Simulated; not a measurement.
# Sr8Si4, a composed functional: a self-consistent calculation at fixed positions

Program: an electronic-structure code (development build), plane waves with its own PAW datasets. The cell is a known structure type with other elements put in, then strained and with its atoms displaced. It was generated, and needn't be a real material.

## Input

Lengths are in Å, energies in eV and positions fractional. Keys for the starting density, mixing and convergence are left out.

```yaml
crystal:
  lattice:
    - [7.741454, -0.001985, -0.009065]
    - [-0.001281, 4.980733, 0.011228]
    - [-0.010878, 0.020878, 9.333864]
  atoms:
    - { symbol: Sr, position: [0.05319, 0.217765, 0.686785] }
    - { symbol: Sr, position: [0.462538, 0.70449, 0.175114] }
    - { symbol: Sr, position: [0.505624, 0.269205, 0.784123] }
    - { symbol: Sr, position: [0.987118, 0.72004, 0.308772] }
    - { symbol: Si, position: [0.193433, 0.293168, 0.377309] }
    - { symbol: Si, position: [0.261319, 0.803514, 0.940699] }
    - { symbol: Si, position: [0.772282, 0.22918, 0.078979] }
    - { symbol: Si, position: [0.747277, 0.653928, 0.646341] }
    - { symbol: Sr, position: [0.146815, 0.23498, 0.077349] }
    - { symbol: Sr, position: [0.314385, 0.777279, 0.576334] }
    - { symbol: Sr, position: [0.631284, 0.258367, 0.407678] }
    - { symbol: Sr, position: [0.831625, 0.817929, 0.919194] }
kpoints:
  mp_grid: { grid: [3, 4, 2], shift: [0.0, 0.5, 0.5] }
magnetization:
  spin_polarized: false
scf:
  occupations: { method: cold, width: 0.1083 }
  lower_state_search: "off"
hamiltonian:
  pseudopotentials: { kind: paw }
  xc: { exchange: r2scan, correlation: pbe }
basis:
  ecutwfc: 500
```

## Result

- Free energy: -30995.4712 eV per cell, -2582.9559 eV per atom (its zero depends on the PAW datasets)
- Energy extrapolated to zero smearing: -30995.4712 eV per cell
- Valence electrons: 96
- k-points at the start of the run: 12
- Spin: not polarised

Electrons near each atom are the smooth valence density's integral over a sphere (radii in Å: Sr 1.40, Si 1.40). The spheres may overlap, only waves up to 11 Å⁻¹ are summed, and the values aren't ionic charges.

| Atom | Electrons |
|---|---|
| Sr 1 | 8.06 |
| Sr 2 | 8.11 |
| Sr 3 | 8.06 |
| Sr 4 | 8.09 |
| Si 5 | 3.31 |
| Si 6 | 3.32 |
| Si 7 | 3.28 |
| Si 8 | 3.18 |
| Sr 9 | 8.25 |
| Sr 10 | 8.09 |
| Sr 11 | 8.05 |
| Sr 12 | 8.23 |

Long-wave Fourier components of the smooth valence density, as its integral over the cell times exp(-iG·r), in electrons:

| h k l | d, Å | Re | Im |
|---|---|---|---|
| 0 0 1 | 9.334 | 1.52 | 0.01 |
| 1 0 0 | 7.741 | 1.39 | -4.50 |
| 1 0 -1 | 5.965 | 4.02 | 3.33 |
| 1 0 1 | 5.952 | 2.66 | 0.70 |
| 0 1 0 | 4.981 | 0.60 | -1.44 |
| 0 0 2 | 4.667 | -3.06 | -2.46 |
| 0 1 1 | 4.402 | 9.64 | 5.75 |
| 0 1 -1 | 4.386 | -2.36 | -3.15 |
| 1 -1 0 | 4.190 | 3.96 | -1.04 |
| 1 1 0 | 4.188 | 3.58 | -0.48 |
| 1 0 -2 | 4.001 | 13.9 | -1.16 |
| 1 0 2 | 3.993 | -11.5 | -0.50 |
| 2 0 0 | 3.871 | 4.69 | -3.24 |
| 1 -1 -1 | 3.829 | 9.77 | 1.86 |

This state isn't known to be the ground state.
